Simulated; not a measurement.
# Cs2CdHgN6O12, r2SCAN: a self-consistent calculation at fixed positions

Program: an electronic-structure code (development build), plane waves with its own PAW datasets. The cell is a crystal's, with a point defect. It was generated, and needn't be a real material.

## Input

Lengths are in Å, energies in eV and positions fractional. Keys for the starting density, mixing and convergence are left out.

```yaml
crystal:
  lattice:
    - [5.657972, 0.003503, -5.644698]
    - [-0.013933, 5.674646, -0.017436]
    - [5.666565, -0.031369, 5.65329]
  atoms:
    - { symbol: Cs, position: [0.007215, 0.006803, 0.999754] }
    - { symbol: Cs, position: [0.48019, 0.970497, 0.507728] }
    - { symbol: Cd, position: [0.002353, 0.493411, 0.493291] }
    - { symbol: Hg, position: [0.515427, 0.496273, 0.004371] }
    - { symbol: "N", position: [0.259965, 0.488381, 0.74134] }
    - { symbol: "N", position: [0.745089, 0.50911, 0.241099] }
    - { symbol: "N", position: [0.992946, 0.999838, 0.506883] }
    - { symbol: "N", position: [0.502689, 0.985724, 0.010433] }
    - { symbol: "N", position: [0.260798, 0.493544, 0.248859] }
    - { symbol: "N", position: [0.751615, 0.499682, 0.752707] }
    - { symbol: O, position: [0.242416, 0.240152, 0.760174] }
    - { symbol: O, position: [0.754757, 0.23102, 0.240634] }
    - { symbol: O, position: [0.254688, 0.736938, 0.751385] }
    - { symbol: O, position: [0.746655, 0.742754, 0.257033] }
    - { symbol: O, position: [0.130864, 0.000978, 0.357199] }
    - { symbol: O, position: [0.630074, 0.996948, 0.873487] }
    - { symbol: O, position: [0.369992, 0.000634, 0.135629] }
    - { symbol: O, position: [0.864696, 0.004699, 0.634859] }
    - { symbol: O, position: [0.117735, 0.513509, 0.128767] }
    - { symbol: O, position: [0.621564, 0.508532, 0.618123] }
    - { symbol: O, position: [0.380969, 0.502221, 0.381917] }
    - { symbol: O, position: [0.877899, 0.498779, 0.872234] }
kpoints:
  mp_grid: { grid: [3, 3, 3], shift: [0.5, 0.5, 0.0] }
magnetization:
  spin_polarized: false
scf:
  occupations: { method: fermi_dirac }
  lower_state_search: "off"
hamiltonian:
  pseudopotentials: { kind: paw }
  xc: r2scan
total_charge: -2
basis:
  ecutwfc: 500
```

## Result

- Free energy: -42538.5567 eV per cell, -1933.5708 eV per atom (its zero depends on the PAW datasets)
- Energy extrapolated to zero smearing: -42538.0592 eV per cell
- Valence electrons: 162
- k-points at the start of the run: 14
- Spin: not polarised

Electrons near each atom are the smooth valence density's integral over a sphere (radii in Å: Cs 1.40, Cd 1.40, Hg 1.40, N 1.02, O 0.95). The spheres may overlap, only waves up to 11 Å⁻¹ are summed, and the values aren't ionic charges.

| Atom | Electrons |
|---|---|
| Cs 1 | 6.73 |
| Cs 2 | 6.73 |
| Cd 3 | 18.50 |
| Hg 4 | 18.49 |
| N 5 | 5.03 |
| N 6 | 5.02 |
| N 7 | 4.71 |
| N 8 | 4.82 |
| N 9 | 4.85 |
| N 10 | 4.94 |
| O 11 | 5.58 |
| O 12 | 5.42 |
| O 13 | 5.59 |
| O 14 | 5.70 |
| O 15 | 5.42 |
| O 16 | 5.49 |
| O 17 | 5.52 |
| O 18 | 5.56 |
| O 19 | 5.49 |
| O 20 | 5.48 |
| O 21 | 5.56 |
| O 22 | 5.61 |

Long-wave Fourier components of the smooth valence density, as its integral over the cell times exp(-iG·r), in electrons:

| h k l | d, Å | Re | Im |
|---|---|---|---|
| 0 0 1 | 8.004 | 0.42 | -1.51 |
| 1 0 0 | 7.992 | -0.46 | 0.81 |
| 0 1 0 | 5.675 | -30.4 | 0.50 |
| 1 0 1 | 5.662 | -29.8 | 2.52 |
| 1 0 -1 | 5.649 | -28.4 | 2.56 |
| 0 1 -1 | 4.646 | 0.72 | -1.57 |
| 1 1 0 | 4.629 | 0.07 | -4.26 |
| 1 -1 0 | 4.625 | 0.72 | 1.12 |
| 0 1 1 | 4.612 | 1.60 | -0.73 |
| 1 -1 1 | 4.018 | 10.8 | -3.24 |
| 1 1 -1 | 4.016 | 14.0 | -0.39 |
| 0 0 2 | 4.002 | 10.5 | -1.21 |
| 1 1 1 | 3.998 | 12.6 | -0.20 |
| 2 0 0 | 3.996 | 11.8 | -1.85 |

This state isn't known to be the ground state.
